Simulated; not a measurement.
# P2Cu3K3, LDA: a self-consistent calculation at fixed positions

Program: an electronic-structure code (development build), plane waves with its own PAW datasets. The cell is strained, with displaced atoms. It was generated, and needn't be a real material.

## Input

Lengths are in Å, energies in eV and positions fractional. Keys for the starting density, mixing and convergence are left out.

```yaml
crystal:
  lattice:
    - [2.887818, 4.989763, 0.024652]
    - [-2.931295, 5.014864, 0.006507]
    - [0.035566, -3.313982, 6.658674]
  atoms:
    - { symbol: P, position: [0.718925, 0.713543, 0.23057] }
    - { symbol: P, position: [0.312106, 0.249827, 0.804351] }
    - { symbol: Cu, position: [0.528004, 0.501823, 0.998851], spin: 1, spin_axis: [-0.70731, 0.6758, 0.20737] }
    - { symbol: Cu, position: [0.985141, 0.495656, 0.994199], spin: 1, spin_axis: [-0.58853, -0.38632, 0.7102] }
    - { symbol: Cu, position: [0.542264, 0.973059, 0.018067], spin: 1, spin_axis: [0.337, -0.93974, 0.05761] }
    - { symbol: K, position: [0.482997, 0.461633, 0.490992] }
    - { symbol: K, position: [0.083731, 0.116309, 0.271456] }
    - { symbol: K, position: [0.908735, 0.921699, 0.716064] }
kpoints:
  mp_grid: { grid: [4, 4, 3], shift: [0.5, 0.0, 0.0] }
magnetization:
  noncollinear: true
  spin_orbit: false
scf:
  occupations: { method: fermi_dirac }
hamiltonian:
  pseudopotentials: { kind: paw }
  xc: lda
basis:
  ecutwfc: 420
```

## Result

- Free energy: -25609.6199 eV per cell, -3201.2025 eV per atom (its zero depends on the PAW datasets)
- Energy extrapolated to zero smearing: -25609.6195 eV per cell
- Valence electrons: 94
- k-points at the start of the run: 48
- Spin: spinor wavefunctions, with every site's spin moment under 0.01 μB

Electrons near each atom are the smooth valence density's integral over a sphere (radii in Å: P 1.39, Cu 1.40, K 1.40). The spheres may overlap, only waves up to 11 Å⁻¹ are summed, and the values aren't ionic charges.

| Atom | Electrons |
|---|---|
| P 1 | 4.97 |
| P 2 | 4.67 |
| Cu 3 | 19.07 |
| Cu 4 | 18.56 |
| Cu 5 | 18.68 |
| K 6 | 7.81 |
| K 7 | 7.86 |
| K 8 | 7.87 |

Long-wave Fourier components of the smooth valence density, as its integral over the cell times exp(-iG·r), in electrons:

| h k l | d, Å | Re | Im |
|---|---|---|---|
| 0 0 1 | 6.669 | 45.2 | -2.00 |
| 0 1 0 | 4.893 | -13.5 | -0.48 |
| 1 0 0 | 4.871 | -13.3 | 8.77 |
| 1 1 -1 | 4.846 | -11.2 | -8.36 |
| 0 1 -1 | 4.512 | -11.8 | 3.97 |
| 1 1 0 | 4.485 | -11.5 | -1.89 |
| 1 0 -1 | 4.465 | -11.4 | 6.71 |
| 1 0 1 | 3.555 | -12.1 | 9.99 |
| 0 1 1 | 3.549 | -13.5 | 2.29 |
| 1 1 -2 | 3.526 | -13.2 | -2.05 |
| 0 0 2 | 3.334 | 36.3 | -1.43 |
| 0 1 -2 | 3.139 | -32.2 | 7.67 |
| 1 1 1 | 3.134 | -31.8 | -3.16 |
| 1 0 -2 | 3.114 | -30.4 | 4.14 |

This state isn't known to be the ground state.
